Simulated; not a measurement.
# TeAs2Tm2, PBE: a self-consistent calculation at fixed positions

Program: an electronic-structure code (development build), plane waves with its own PAW datasets. The cell is a known structure type with other elements put in, at an estimated volume. It was generated, and needn't be a real material.

## Input

Lengths are in Å, energies in eV and positions fractional. Keys for the starting density, mixing and convergence are left out.

```yaml
crystal:
  lattice:
    - [0.0, 4.16303164, 0.0]
    - [4.16303164, 0.0, 0.0]
    - [2.08151582, 2.08151582, -6.58027182]
  atoms:
    - { symbol: Te, position: [0.0, 0.0, 0.0] }
    - { symbol: As, position: [0.25, 0.75, 0.5] }
    - { symbol: As, position: [0.75, 0.25, 0.5] }
    - { symbol: Tm, position: [0.33839, 0.33839, 0.32322] }
    - { symbol: Tm, position: [0.66161, 0.66161, 0.67678] }
kpoints:
  mp_grid: { grid: [5, 5, 3], shift: [0.0, 0.0, 0.0] }
magnetization:
  spin_polarized: true
scf:
  occupations: { method: fermi_dirac, width: 0.0269 }
hamiltonian:
  pseudopotentials: { kind: paw }
  xc: pbe
basis:
  ecutwfc: 420
```

## Result

- Free energy: -42513.6082 eV per cell, -8502.7216 eV per atom (its zero depends on the PAW datasets)
- Energy extrapolated to zero smearing: -42513.5942 eV per cell
- Valence electrons: 92
- k-points at the start of the run: 38 (the crystal's symmetry wasn't imposed)
- Spin: collinear
- Total spin moment of the cell: about 0.0 μB

Electrons near each atom are the smooth valence density's integral over a sphere (radii in Å: Te 1.40, As 1.40, Tm 1.40). The spheres may overlap, only waves up to 11 Å⁻¹ are summed, and the values aren't ionic charges. The spin moments are the program's own, from other spheres that don't overlap.

| Atom | Electrons | Spin moment, μB |
|---|---|---|
| Te 1 | 13.98 | 0.00 |
| As 2 | 14.83 | 0.00 |
| As 3 | 14.83 | 0.00 |
| Tm 4 | 21.55 | -1.21 |
| Tm 5 | 21.55 | 1.21 |

Long-wave Fourier components of the smooth valence density, as its integral over the cell times exp(-iG·r), in electrons:

| h k l | d, Å | Re | Im |
|---|---|---|---|
| 0 0 1 | 6.580 | -31.8 | 0.00 |
| 0 1 0 | 3.969 | -7.41 | 0.00 |
| 0 1 1 | 3.969 | -7.41 | 0.00 |
| 1 0 0 | 3.969 | -7.41 | 0.00 |
| 1 0 1 | 3.969 | -7.41 | 0.00 |
| 0 0 2 | 3.290 | 11.5 | 0.00 |
| 0 1 2 | 3.020 | 41.0 | 0.00 |
| 0 1 -1 | 3.020 | 41.0 | 0.00 |
| 1 0 2 | 3.020 | 41.0 | 0.00 |
| 1 0 -1 | 3.020 | 41.0 | 0.00 |
| 1 1 1 | 2.944 | 20.3 | 0.00 |
| 1 -1 0 | 2.944 | 20.3 | 0.00 |
| 1 1 0 | 2.687 | 14.0 | 0.00 |
| 1 1 2 | 2.687 | 14.0 | 0.00 |

This state isn't known to be the ground state. An open f shell has many self-consistent states, and a run often ends in a higher one.
